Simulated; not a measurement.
# Ru6Tm2B4, PBE: a self-consistent calculation at fixed positions

Program: an electronic-structure code (development build), plane waves with its own PAW datasets. The cell matches entry 1510823 of the Crystallography Open Database, at 0.982 times its volume per atom.

## Input

Lengths are in Å, energies in eV and positions fractional. Keys for the starting density, mixing and convergence are left out.

```yaml
crystal:
  lattice:
    - [2.71391619, 4.70063602, 0.0]
    - [8.14174856, -4.70063602, 0.0]
    - [0.0, 0.0, 2.99370648]
  atoms:
    - { symbol: Ru, position: [0.25, 0.25, 0.5], spin: 2.0 }
    - { symbol: Ru, position: [0.75, 0.75, 0.5], spin: 2.0 }
    - { symbol: Ru, position: [0.0, 0.5, 0.5], spin: 2.0 }
    - { symbol: Ru, position: [0.5, 0.0, 0.5], spin: 2.0 }
    - { symbol: Ru, position: [0.25, 0.75, 0.5], spin: 2.0 }
    - { symbol: Ru, position: [0.75, 0.25, 0.5], spin: 2.0 }
    - { symbol: Tm, position: [0.0, 0.0, 0.0], spin: 2.0 }
    - { symbol: Tm, position: [0.5, 0.5, 0.0], spin: 2.0 }
    - { symbol: B, position: [0.0, 0.3333, 0.0] }
    - { symbol: B, position: [0.5, 0.8333, 0.0] }
    - { symbol: B, position: [0.49995, 0.16665, 0.0] }
    - { symbol: B, position: [0.99995, 0.66665, 0.0] }
kpoints:
  mp_grid: { grid: [4, 2, 6], shift: [0.0, 0.5, 0.5] }
magnetization:
  spin_polarized: true
scf:
  occupations: { method: fermi_dirac }
hamiltonian:
  pseudopotentials: { kind: paw }
  xc: pbe
basis:
  ecutwfc: 420
```

## Result

- Free energy: -61723.6165 eV per cell, -5143.6347 eV per atom (its zero depends on the PAW datasets)
- Energy extrapolated to zero smearing: -61723.3039 eV per cell
- Valence electrons: 154
- k-points at the start of the run: 24 (the crystal's symmetry wasn't imposed)
- Spin: collinear
- Total spin moment of the cell: about 3.3 μB

Electrons near each atom are the smooth valence density's integral over a sphere (radii in Å: Ru 1.40, Tm 1.40, B 1.15). The spheres may overlap, only waves up to 11 Å⁻¹ are summed, and the values aren't ionic charges. The spin moments are the program's own, from other spheres that don't overlap.

| Atom | Electrons | Spin moment, μB |
|---|---|---|
| Ru 1 | 15.61 | 0.04 |
| Ru 2 | 15.61 | 0.04 |
| Ru 3 | 15.61 | 0.04 |
| Ru 4 | 15.61 | 0.04 |
| Ru 5 | 15.61 | 0.04 |
| Ru 6 | 15.61 | 0.04 |
| Tm 7 | 20.98 | 1.53 |
| Tm 8 | 20.98 | 1.53 |
| B 9 | 3.24 | 0.00 |
| B 10 | 3.24 | 0.00 |
| B 11 | 3.24 | 0.00 |
| B 12 | 3.24 | 0.00 |

Long-wave Fourier components of the smooth valence density, as its integral over the cell times exp(-iG·r), in electrons:

| h k l | d, Å | Re | Im |
|---|---|---|---|
| 1 1 0 | 4.701 | 8.30 | 0.00 |
| 0 2 0 | 4.701 | 8.31 | 0.00 |
| 1 -1 0 | 4.701 | 8.30 | 0.00 |
| 0 0 1 | 2.994 | -20.8 | 0.00 |
| 1 3 0 | 2.714 | 16.4 | 0.00 |
| 2 0 0 | 2.714 | 16.4 | 0.00 |
| 1 -3 0 | 2.714 | 16.4 | 0.00 |
| 1 1 1 | 2.525 | 42.1 | 0.00 |
| 1 1 -1 | 2.525 | 42.1 | 0.00 |
| 0 2 1 | 2.525 | 42.1 | 0.00 |
| 0 2 -1 | 2.525 | 42.1 | 0.00 |
| 1 -1 1 | 2.525 | 42.1 | 0.00 |
| 1 -1 -1 | 2.525 | 42.1 | 0.00 |
| 2 2 0 | 2.350 | 68.7 | 0.00 |

This state isn't known to be the ground state. An open f shell has many self-consistent states, and a run often ends in a higher one.
